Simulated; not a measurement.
# Hf2Sn2O8, a composed functional: a self-consistent calculation at fixed positions

Program: an electronic-structure code (development build), plane waves with its own PAW datasets. The cell is a known structure type with other elements put in, then strained and with its atoms displaced. It was generated, and needn't be a real material.

## Input

Lengths are in Å, energies in eV and positions fractional. Keys for the starting density, mixing and convergence are left out.

```yaml
crystal:
  lattice:
    - [-3.373143, 3.37327, 3.185892]
    - [3.33974, -3.501332, 3.290223]
    - [3.333823, 3.462012, -3.327039]
  atoms:
    - { symbol: Hf, position: [0.869336, 0.130037, 0.770499] }
    - { symbol: Hf, position: [0.109131, 0.842566, 0.245629] }
    - { symbol: Sn, position: [0.400844, 0.617879, 0.7699] }
    - { symbol: Sn, position: [0.625526, 0.33749, 0.23069] }
    - { symbol: O, position: [0.257183, 0.185099, 0.057083] }
    - { symbol: O, position: [0.206103, 0.610715, 0.940887] }
    - { symbol: O, position: [0.637818, 0.197226, 0.451517] }
    - { symbol: O, position: [0.198558, 0.258693, 0.55978] }
    - { symbol: O, position: [0.752519, 0.800205, 0.917466] }
    - { symbol: O, position: [0.829571, 0.763679, 0.439692] }
    - { symbol: O, position: [0.35186, 0.795744, 0.5668] }
    - { symbol: O, position: [0.816851, 0.385417, 0.064538] }
kpoints:
  mp_grid: { grid: [4, 4, 4], shift: [0.0, 0.5, 0.5] }
magnetization:
  spin_polarized: false
scf:
  occupations: { method: cold, width: 0.0122 }
  lower_state_search: "off"
hamiltonian:
  pseudopotentials: { kind: paw }
  xc:
    exchange: { pbe: { weight: 1.0, kappa: 1.293, mu: 0.2375 } }
    correlation: lda
basis:
  ecutwfc: 420
```

## Result

- Free energy: -48513.2279 eV per cell, -4042.7690 eV per atom (its zero depends on the PAW datasets)
- Energy extrapolated to zero smearing: -48513.2279 eV per cell
- Valence electrons: 128
- k-points at the start of the run: 32
- Spin: not polarised

Electrons near each atom are the smooth valence density's integral over a sphere (radii in Å: Hf 1.40, Sn 1.40, O 0.95). The spheres may overlap, only waves up to 11 Å⁻¹ are summed, and the values aren't ionic charges.

| Atom | Electrons |
|---|---|
| Hf 1 | 23.89 |
| Hf 2 | 23.87 |
| Sn 3 | 15.34 |
| Sn 4 | 14.54 |
| O 5 | 5.96 |
| O 6 | 6.00 |
| O 7 | 5.92 |
| O 8 | 6.02 |
| O 9 | 6.10 |
| O 10 | 5.82 |
| O 11 | 5.87 |
| O 12 | 6.10 |

Long-wave Fourier components of the smooth valence density, as its integral over the cell times exp(-iG·r), in electrons:

| h k l | d, Å | Re | Im |
|---|---|---|---|
| 1 -1 0 | 4.802 | -3.37 | -0.11 |
| 0 1 -1 | 4.796 | -17.4 | -2.26 |
| 0 0 1 | 4.745 | 5.40 | 1.06 |
| 1 0 -1 | 4.672 | 15.3 | 5.42 |
| 0 1 0 | 4.620 | 11.9 | 0.57 |
| 1 0 0 | 4.606 | 16.0 | 2.39 |
| 1 -1 1 | 3.415 | -59.7 | 7.30 |
| 1 -1 -1 | 3.337 | 59.4 | -2.90 |
| 1 1 -1 | 3.236 | -4.86 | -2.34 |
| 1 -2 1 | 2.797 | 2.21 | -1.76 |
| 0 1 -2 | 2.785 | -1.51 | -4.74 |
| 1 -2 0 | 2.739 | -4.52 | -3.03 |
| 1 0 -2 | 2.739 | 0.30 | -5.85 |
| 2 -1 0 | 2.730 | -2.94 | -4.47 |

This state isn't known to be the ground state.
